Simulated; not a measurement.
# Co2Si2Ce, HSE06: a self-consistent calculation at fixed positions

Program: an electronic-structure code (development build), plane waves with its own PAW datasets. The cell is a crystal's, with a point defect. It was generated, and needn't be a real material.

## Input

Lengths are in Å, energies in eV and positions fractional. Keys for the starting density, mixing and convergence are left out.

```yaml
crystal:
  lattice:
    - [-0.020209, 3.941173, -0.013551]
    - [3.945056, -0.020209, -0.03472]
    - [2.005297, 1.977215, -5.007531]
  atoms:
    - { symbol: Co, position: [0.377818, 0.320622, 0.28367] }
    - { symbol: Si, position: [0.646614, 0.60628, 0.729152] }
    - { symbol: Ce, position: [0.025754, 0.987716, 0.030389] }
    - { symbol: Co, position: [0.71177, 0.242919, 0.539913] }
    - { symbol: Si, position: [0.222443, 0.782782, 0.53457] }
kpoints:
  mp_grid: { grid: [3, 3, 2], shift: [0, 0, 0] }
magnetization:
  spin_polarized: false
scf:
  occupations: { method: fermi_dirac }
hamiltonian:
  pseudopotentials: { kind: paw }
  xc: hse06
basis:
  ecutwfc: 420
```

## Result

The hybrid ran on the mesh above. Its free energy and density were then corrected to a 5×5×4 mesh, by adding the change that a PBE run showed between the two meshes.

- Free energy: -18098.6077 eV per cell, -3619.7215 eV per atom (its zero depends on the PAW datasets)
- Valence electrons: 54
- k-points at the start of the run: 10
- Spin: not polarised

Electrons near each atom are the smooth valence density's integral over a sphere (radii in Å: Co 1.39, Si 1.40, Ce 1.40). The spheres may overlap, only waves up to 11 Å⁻¹ are summed, and the values aren't ionic charges.

| Atom | Electrons |
|---|---|
| Co 1 | 17.08 |
| Si 2 | 4.17 |
| Ce 3 | 9.25 |
| Co 4 | 17.24 |
| Si 5 | 4.11 |

Long-wave Fourier components of the smooth valence density, as its integral over the cell times exp(-iG·r), in electrons:

| h k l | d, Å | Re | Im |
|---|---|---|---|
| 0 0 1 | 4.983 | -12.7 | -9.51 |
| 0 1 1 | 3.690 | -3.77 | 18.2 |
| 1 0 1 | 3.674 | -3.03 | -3.70 |
| 1 0 0 | 3.656 | -8.12 | 2.54 |
| 0 1 0 | 3.646 | -0.33 | -23.2 |
| 1 -1 0 | 2.802 | 3.16 | -8.26 |
| 1 1 1 | 2.774 | 3.51 | 0.30 |
| 0 1 2 | 2.563 | 7.61 | -3.50 |
| 1 0 2 | 2.549 | 16.9 | 12.5 |
| 1 0 -1 | 2.531 | 18.4 | -15.7 |
| 0 1 -1 | 2.519 | 11.1 | 9.01 |
| 0 0 2 | 2.491 | 2.19 | -2.28 |
| 1 -1 -1 | 2.450 | 14.8 | 15.7 |
| 1 1 2 | 2.441 | 12.7 | -14.6 |

This state isn't known to be the ground state.
